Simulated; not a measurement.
# Cl8Lu2, a composed functional: a self-consistent calculation at fixed positions

Program: an electronic-structure code (development build), plane waves with its own PAW datasets. The cell is a known structure type with other elements put in, at an estimated volume. It was generated, and needn't be a real material.

## Input

Lengths are in Å, energies in eV and positions fractional. Keys for the starting density, mixing and convergence are left out.

```yaml
crystal:
  lattice:
    - [-4.154279, 4.154279, 3.654453]
    - [4.154279, -4.154279, 3.654453]
    - [4.154279, 4.154279, -3.654453]
  atoms:
    - { symbol: Cl, position: [0.3625, 0.7992, 0.5633] }
    - { symbol: Cl, position: [0.7992, 0.7359, 0.4367] }
    - { symbol: Cl, position: [0.7359, 0.7992, 0.9367] }
    - { symbol: Cl, position: [0.7992, 0.3625, 0.0633] }
    - { symbol: Cl, position: [0.6375, 0.2008, 0.4367] }
    - { symbol: Cl, position: [0.2008, 0.6375, 0.9367] }
    - { symbol: Cl, position: [0.2641, 0.2008, 0.0633] }
    - { symbol: Cl, position: [0.2008, 0.2641, 0.5633] }
    - { symbol: Lu, position: [0.875, 0.125, 0.75] }
    - { symbol: Lu, position: [0.125, 0.875, 0.25] }
kpoints:
  mp_grid: { grid: [2, 2, 2], shift: [0, 0, 0] }
magnetization:
  spin_polarized: false
scf:
  occupations: { method: fermi_dirac }
hamiltonian:
  pseudopotentials: { kind: paw }
  xc:
    exchange: pbe
    correlation: pbe
    exx: { coeff: 0.408, omega: 0.332 }
basis:
  ecutwfc: 420
```

## Result

The hybrid ran on the mesh above. Its free energy and density were then corrected to a 4×4×3 mesh, by adding the change that a PBE run showed between the two meshes.

- Free energy: -38123.5519 eV per cell, -3812.3552 eV per atom (its zero depends on the PAW datasets)
- Valence electrons: 106
- k-points at the start of the run: 4
- Spin: not polarised

Electrons near each atom are the smooth valence density's integral over a sphere (radii in Å: Cl 1.28, Lu 1.40). The spheres may overlap, only waves up to 11 Å⁻¹ are summed, and the values aren't ionic charges.

| Atom | Electrons |
|---|---|
| Cl 1 | 6.17 |
| Cl 2 | 6.17 |
| Cl 3 | 6.17 |
| Cl 4 | 6.17 |
| Cl 5 | 6.17 |
| Cl 6 | 6.17 |
| Cl 7 | 6.17 |
| Cl 8 | 6.17 |
| Lu 9 | 22.64 |
| Lu 10 | 22.64 |

Long-wave Fourier components of the smooth valence density, as its integral over the cell times exp(-iG·r), in electrons:

| h k l | d, Å | Re | Im |
|---|---|---|---|
| 0 1 0 | 5.488 | 29.0 | 0.00 |
| 0 1 -1 | 5.488 | -29.0 | 0.00 |
| 1 0 0 | 5.488 | 29.0 | 0.00 |
| 1 0 -1 | 5.488 | 29.0 | 0.00 |
| 1 -1 1 | 4.154 | -45.2 | 0.00 |
| 1 -1 -1 | 4.154 | 45.2 | 0.00 |
| 0 1 1 | 3.312 | 16.3 | 0.00 |
| 0 1 -2 | 3.312 | -16.3 | 0.00 |
| 1 0 1 | 3.312 | -16.3 | 0.00 |
| 1 0 -2 | 3.312 | -16.3 | 0.00 |
| 1 -2 0 | 3.312 | -16.3 | 0.00 |
| 1 -2 1 | 3.312 | -16.3 | 0.00 |
| 2 -1 0 | 3.312 | -16.3 | 0.00 |
| 2 -1 -1 | 3.312 | 16.3 | 0.00 |

This state isn't known to be the ground state.
